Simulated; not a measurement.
# NaYbSe2, a composed functional: a self-consistent calculation at fixed positions

Program: an electronic-structure code (development build), plane waves with its own PAW datasets. The cell is strained, with displaced atoms. It was generated, and needn't be a real material.

## Input

Lengths are in Å, energies in eV and positions fractional. Keys for the starting density, mixing and convergence are left out.

```yaml
crystal:
  lattice:
    - [1.959115, 3.435352, 0.030427]
    - [-2.023055, 3.472267, -0.066978]
    - [0.18756, -2.338554, 6.94535]
  atoms:
    - { symbol: Na, position: [0.971794, 0.985358, 0.986871] }
    - { symbol: Yb, position: [0.499131, 0.527544, 0.522475] }
    - { symbol: Se, position: [0.259842, 0.198669, 0.70753] }
    - { symbol: Se, position: [0.756373, 0.852408, 0.286746] }
kpoints:
  mp_grid: { grid: [5, 5, 3], shift: [0.0, 0.0, 0.0] }
magnetization:
  spin_polarized: false
scf:
  occupations: { method: fermi_dirac }
  lower_state_search: standard
hamiltonian:
  pseudopotentials: { kind: paw }
  xc: { exchange: r2scan, correlation: pbesol }
basis:
  ecutwfc: 500
```

## Result

- Free energy: -26282.2574 eV per cell, -6570.5643 eV per atom (its zero depends on the PAW datasets)
- Energy extrapolated to zero smearing: -26282.1755 eV per cell
- Valence electrons: 65
- k-points at the start of the run: 38
- Spin: not polarised

Electrons near each atom are the smooth valence density's integral over a sphere (radii in Å: Na 1.40, Yb 1.40, Se 1.40). The spheres may overlap, only waves up to 11 Å⁻¹ are summed, and the values aren't ionic charges.

| Atom | Electrons |
|---|---|
| Na 1 | 8.23 |
| Yb 2 | 22.19 |
| Se 3 | 15.35 |
| Se 4 | 15.16 |

Long-wave Fourier components of the smooth valence density, as its integral over the cell times exp(-iG·r), in electrons:

| h k l | d, Å | Re | Im |
|---|---|---|---|
| 0 0 1 | 6.927 | -20.7 | 3.59 |
| 0 0 2 | 3.463 | 2.89 | -4.56 |
| 1 1 -1 | 3.412 | -15.8 | 2.99 |
| 0 1 0 | 3.401 | 0.59 | 1.87 |
| 1 0 0 | 3.395 | -10.9 | 1.12 |
| 0 1 -1 | 3.343 | 1.83 | 3.56 |
| 1 1 0 | 3.267 | 3.42 | 3.30 |
| 1 0 -1 | 3.214 | 1.57 | 4.68 |
| 1 0 1 | 2.906 | 43.1 | -1.18 |
| 1 1 -2 | 2.889 | 43.2 | -2.70 |
| 0 1 1 | 2.827 | 36.8 | -5.94 |
| 0 1 -2 | 2.730 | -8.67 | -2.19 |
| 1 1 1 | 2.643 | 4.49 | 4.21 |
| 1 0 -2 | 2.595 | 1.54 | -4.99 |

This state isn't known to be the ground state.
